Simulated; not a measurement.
# F6AgSn, PBEsol: a self-consistent calculation at fixed positions

Program: an electronic-structure code (development build), plane waves with its own PAW datasets. The cell is strained, with displaced atoms. It was generated, and needn't be a real material.

## Input

Lengths are in Å, energies in eV and positions fractional. Keys for the starting density, mixing and convergence are left out.

```yaml
crystal:
  lattice:
    - [5.317721, 0.203874, -0.025747]
    - [-2.403943, 4.619117, 0.021637]
    - [-0.061581, -2.801341, 5.05674]
  atoms:
    - { symbol: F, position: [0.30052, 0.877886, 0.731275] }
    - { symbol: F, position: [0.725232, 0.142059, 0.279476] }
    - { symbol: F, position: [0.571007, 0.459181, 0.735052] }
    - { symbol: F, position: [0.43594, 0.527759, 0.265745] }
    - { symbol: F, position: [0.865954, 0.167069, 0.774963] }
    - { symbol: F, position: [0.11145, 0.830382, 0.26554] }
    - { symbol: Ag, position: [0.999464, 0.003133, 0.00629] }
    - { symbol: Sn, position: [0.494299, 0.994187, 0.494182] }
kpoints:
  mp_grid: { grid: [4, 5, 4], shift: [0.0, 0.5, 0.0] }
magnetization:
  spin_polarized: false
scf:
  occupations: { method: fermi_dirac }
  lower_state_search: "off"
hamiltonian:
  pseudopotentials: { kind: paw }
  xc: pbesol
basis:
  ecutwfc: 420
```

## Result

- Free energy: -18272.6332 eV per cell, -2284.0791 eV per atom (its zero depends on the PAW datasets)
- Energy extrapolated to zero smearing: -18272.5460 eV per cell
- Valence electrons: 75
- k-points at the start of the run: 42
- Spin: not polarised

Electrons near each atom are the smooth valence density's integral over a sphere (radii in Å: F 0.96, Ag 1.40, Sn 1.40). The spheres may overlap, only waves up to 11 Å⁻¹ are summed, and the values aren't ionic charges.

| Atom | Electrons |
|---|---|
| F 1 | 6.72 |
| F 2 | 6.69 |
| F 3 | 6.64 |
| F 4 | 6.63 |
| F 5 | 6.65 |
| F 6 | 6.67 |
| Ag 7 | 17.67 |
| Sn 8 | 12.77 |

Long-wave Fourier components of the smooth valence density, as its integral over the cell times exp(-iG·r), in electrons:

| h k l | d, Å | Re | Im |
|---|---|---|---|
| 0 0 1 | 5.062 | 2.32 | -0.97 |
| 1 0 0 | 4.645 | -0.44 | 0.82 |
| 0 1 -1 | 4.401 | 0.80 | -1.46 |
| 1 -1 0 | 4.292 | 0.97 | -0.28 |
| 0 1 0 | 4.125 | 26.8 | -0.91 |
| 1 0 -1 | 3.977 | 27.5 | 2.78 |
| 1 -1 1 | 3.799 | 25.5 | 0.06 |
| 1 0 1 | 3.050 | 20.6 | -0.61 |
| 1 -1 -1 | 2.919 | 19.2 | 2.81 |
| 0 1 -2 | 2.857 | 15.6 | -0.63 |
| 1 1 -1 | 2.810 | 4.33 | 1.01 |
| 2 -1 0 | 2.649 | 2.57 | 0.08 |
| 0 1 1 | 2.635 | 7.76 | -1.34 |
| 1 -2 1 | 2.594 | 7.04 | 0.94 |

This state isn't known to be the ground state.
